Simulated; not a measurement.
# N2Ga4Pd2LaAl3, r2SCAN: a self-consistent calculation at fixed positions

Program: an electronic-structure code (development build), plane waves with its own PAW datasets. The cell is a stack of two films. It was generated, and needn't be a real material.

## Input

Lengths are in Å, energies in eV and positions fractional. Keys for the starting density, mixing and convergence are left out.

```yaml
crystal:
  lattice:
    - [5.86272, 0.022759, -0.013967]
    - [-0.015507, -4.080117, -0.031216]
    - [-0.01888, 0.061928, 7.916771]
  atoms:
    - { symbol: "N", position: [0.785306, 0.108224, 0.141624] }
    - { symbol: "N", position: [0.291264, 0.093385, 0.039233] }
    - { symbol: Ga, position: [0.48861, 0.62017, 0.232829] }
    - { symbol: Ga, position: [0.082926, 0.6191, 0.211718] }
    - { symbol: Ga, position: [0.120334, 0.105904, 0.389334] }
    - { symbol: Ga, position: [0.466789, 0.063918, 0.360733] }
    - { symbol: Pd, position: [0.822537, 0.144437, 0.520508] }
    - { symbol: Pd, position: [0.325977, 0.080598, 0.696208] }
    - { symbol: La, position: [0.790529, 0.172264, 0.873894] }
    - { symbol: Al, position: [0.049534, 0.620208, 0.62394] }
    - { symbol: Al, position: [0.301715, 0.731617, 0.884224] }
    - { symbol: Al, position: [0.565495, 0.635375, 0.645278] }
kpoints:
  mp_grid: { grid: [3, 5, 3], shift: [0.5, 0.0, 0.5] }
magnetization:
  spin_polarized: false
scf:
  occupations: { method: fermi_dirac }
  lower_state_search: "off"
hamiltonian:
  pseudopotentials: { kind: paw }
  xc: r2scan
basis:
  ecutwfc: 500
```

## Result

- Free energy: -37781.4228 eV per cell, -3148.4519 eV per atom (its zero depends on the PAW datasets)
- Energy extrapolated to zero smearing: -37781.3607 eV per cell
- Valence electrons: 118
- k-points at the start of the run: 23
- Spin: not polarised

Electrons near each atom are the smooth valence density's integral over a sphere (radii in Å: N 1.02, Ga 1.40, Pd 1.40, La 1.40, Al 1.40). The spheres may overlap, only waves up to 11 Å⁻¹ are summed, and the values aren't ionic charges.

| Atom | Electrons |
|---|---|
| N 1 | 4.61 |
| N 2 | 4.59 |
| Ga 3 | 12.29 |
| Ga 4 | 11.99 |
| Ga 5 | 13.21 |
| Ga 6 | 12.87 |
| Pd 7 | 17.90 |
| Pd 8 | 17.79 |
| La 9 | 8.47 |
| Al 10 | 2.32 |
| Al 11 | 2.98 |
| Al 12 | 2.42 |

Long-wave Fourier components of the smooth valence density, as its integral over the cell times exp(-iG·r), in electrons:

| h k l | d, Å | Re | Im |
|---|---|---|---|
| 0 0 1 | 7.916 | -22.4 | -16.1 |
| 1 0 0 | 5.862 | -3.40 | -10.5 |
| 1 0 -1 | 4.722 | 1.42 | -0.34 |
| 1 0 1 | 4.700 | -5.86 | -1.36 |
| 0 1 0 | 4.080 | 31.5 | -21.6 |
| 0 0 2 | 3.958 | -14.2 | 0.05 |
| 0 1 -1 | 3.650 | -31.8 | 3.10 |
| 0 1 1 | 3.604 | -5.70 | 26.5 |
| 1 -1 0 | 3.361 | -11.1 | 0.62 |
| 1 1 0 | 3.337 | 3.79 | -8.35 |
| 1 0 -2 | 3.288 | 13.8 | 20.9 |
| 1 0 2 | 3.273 | 14.0 | 18.0 |
| 1 -1 1 | 3.105 | 8.49 | -1.02 |
| 1 1 -1 | 3.092 | -5.70 | 11.4 |

This state isn't known to be the ground state.
